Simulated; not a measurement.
# Nb2P2S2, PBE: a self-consistent calculation at fixed positions

Program: an electronic-structure code (development build), plane waves with its own PAW datasets. The cell is strained, with displaced atoms. It was generated, and needn't be a real material.

## Input

Lengths are in Å, energies in eV and positions fractional. Keys for the starting density, mixing and convergence are left out.

```yaml
crystal:
  lattice:
    - [0.034823, -0.008191, 4.737647]
    - [3.4898, -0.063565, 0.025338]
    - [1.617664, 6.069983, -2.366452]
  atoms:
    - { symbol: Nb, position: [0.66657, 0.89978, 0.266187] }
    - { symbol: Nb, position: [0.37604, 0.110324, 0.774177] }
    - { symbol: P, position: [0.215489, 0.558395, 0.984358] }
    - { symbol: P, position: [0.702081, 0.486243, 0.978111] }
    - { symbol: S, position: [0.224808, 0.828053, 0.432622] }
    - { symbol: S, position: [0.789723, 0.232901, 0.580194] }
kpoints:
  mp_grid: { grid: [4, 5, 3], shift: [0.5, 0.0, 0.0] }
magnetization:
  spin_polarized: false
scf:
  occupations: { method: fermi_dirac }
  lower_state_search: "off"
hamiltonian:
  pseudopotentials: { kind: paw }
  xc: pbe
basis:
  ecutwfc: 420
```

## Result

- Free energy: -12424.2045 eV per cell, -2070.7008 eV per atom (its zero depends on the PAW datasets)
- Energy extrapolated to zero smearing: -12424.1626 eV per cell
- Valence electrons: 48
- k-points at the start of the run: 30
- Spin: not polarised

Electrons near each atom are the smooth valence density's integral over a sphere (radii in Å: Nb 1.40, P 1.39, S 1.32). The spheres may overlap, only waves up to 11 Å⁻¹ are summed, and the values aren't ionic charges.

| Atom | Electrons |
|---|---|
| Nb 1 | 11.32 |
| Nb 2 | 11.65 |
| P 3 | 4.77 |
| P 4 | 5.09 |
| S 5 | 5.41 |
| S 6 | 5.41 |

Long-wave Fourier components of the smooth valence density, as its integral over the cell times exp(-iG·r), in electrons:

| h k l | d, Å | Re | Im |
|---|---|---|---|
| 0 0 1 | 6.095 | -0.49 | 1.21 |
| 1 0 -1 | 4.420 | -13.2 | 0.11 |
| 1 0 0 | 4.411 | -9.94 | 1.34 |
| 0 1 0 | 3.386 | 9.59 | -0.17 |
| 0 1 1 | 3.322 | 6.19 | -1.60 |
| 1 0 -2 | 3.089 | 4.04 | 0.91 |
| 1 0 1 | 3.079 | 6.64 | -2.65 |
| 0 0 2 | 3.047 | -6.46 | 4.13 |
| 1 1 0 | 2.828 | -6.62 | 0.99 |
| 1 -1 -1 | 2.789 | -8.52 | 0.37 |
| 0 1 -1 | 2.695 | -12.3 | 0.35 |
| 0 1 2 | 2.600 | -12.6 | 2.86 |
| 1 1 -1 | 2.597 | -5.74 | 0.77 |
| 1 -1 0 | 2.563 | -3.63 | -0.67 |

This state isn't known to be the ground state.
